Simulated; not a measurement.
# As2Mg2Na2, revPBE: a self-consistent calculation at fixed positions

Program: an electronic-structure code (development build), plane waves with its own PAW datasets. The cell is strained, with displaced atoms. It was generated, and needn't be a real material.

## Input

Lengths are in Å, energies in eV and positions fractional. Keys for the starting density, mixing and convergence are left out.

```yaml
crystal:
  lattice:
    - [4.342456, -0.00796, -0.02321]
    - [-0.00796, 4.407937, 0.025449]
    - [-0.037467, 0.04108, 7.083835]
  atoms:
    - { symbol: As, position: [0.240025, 0.269218, 0.182461] }
    - { symbol: As, position: [0.746793, 0.80451, 0.783891] }
    - { symbol: Mg, position: [0.747512, 0.229723, 0.001394] }
    - { symbol: Mg, position: [0.204498, 0.776498, 0.022918] }
    - { symbol: Na, position: [0.279789, 0.244501, 0.637046] }
    - { symbol: Na, position: [0.720278, 0.757245, 0.343955] }
kpoints:
  mp_grid: { grid: [4, 4, 3], shift: [0.0, 0.5, 0.0] }
magnetization:
  spin_polarized: false
scf:
  occupations: { method: methfessel_paxton, width: 0.2253 }
  lower_state_search: "off"
hamiltonian:
  pseudopotentials: { kind: paw }
  xc: revpbe
basis:
  ecutwfc: 420
```

## Result

- Free energy: -16551.9912 eV per cell, -2758.6652 eV per atom (its zero depends on the PAW datasets)
- Energy extrapolated to zero smearing: -16551.9912 eV per cell
- Valence electrons: 68
- k-points at the start of the run: 24
- Spin: not polarised

Electrons near each atom are the smooth valence density's integral over a sphere (radii in Å: As 1.40, Mg 1.40, Na 1.40). The spheres may overlap, only waves up to 11 Å⁻¹ are summed, and the values aren't ionic charges.

| Atom | Electrons |
|---|---|
| As 1 | 14.31 |
| As 2 | 14.15 |
| Mg 3 | 9.23 |
| Mg 4 | 9.19 |
| Na 5 | 8.21 |
| Na 6 | 8.23 |

Long-wave Fourier components of the smooth valence density, as the integral over the cell of the density times exp(-iG·r), in electrons:

| h k l | d, Å | Re | Im |
|---|---|---|---|
| 0 0 1 | 7.083 | 16.9 | -0.99 |
| 0 1 0 | 4.408 | 5.72 | -0.71 |
| 1 0 0 | 4.342 | -0.08 | 0.34 |
| 0 1 1 | 3.762 | -6.55 | 2.97 |
| 0 1 -1 | 3.723 | 10.8 | -6.65 |
| 1 0 -1 | 3.720 | 15.5 | -0.12 |
| 1 0 1 | 3.685 | -7.60 | -2.33 |
| 0 0 2 | 3.542 | -6.55 | -6.51 |
| 1 -1 0 | 3.099 | 19.4 | 3.29 |
| 1 1 0 | 3.088 | -19.2 | 5.83 |
| 1 -1 -1 | 2.856 | -15.0 | -1.29 |
| 1 1 1 | 2.831 | 11.5 | 1.86 |
| 1 1 -1 | 2.830 | 19.3 | 3.27 |
| 1 -1 1 | 2.823 | -14.6 | -0.01 |

This state isn't known to be the ground state.
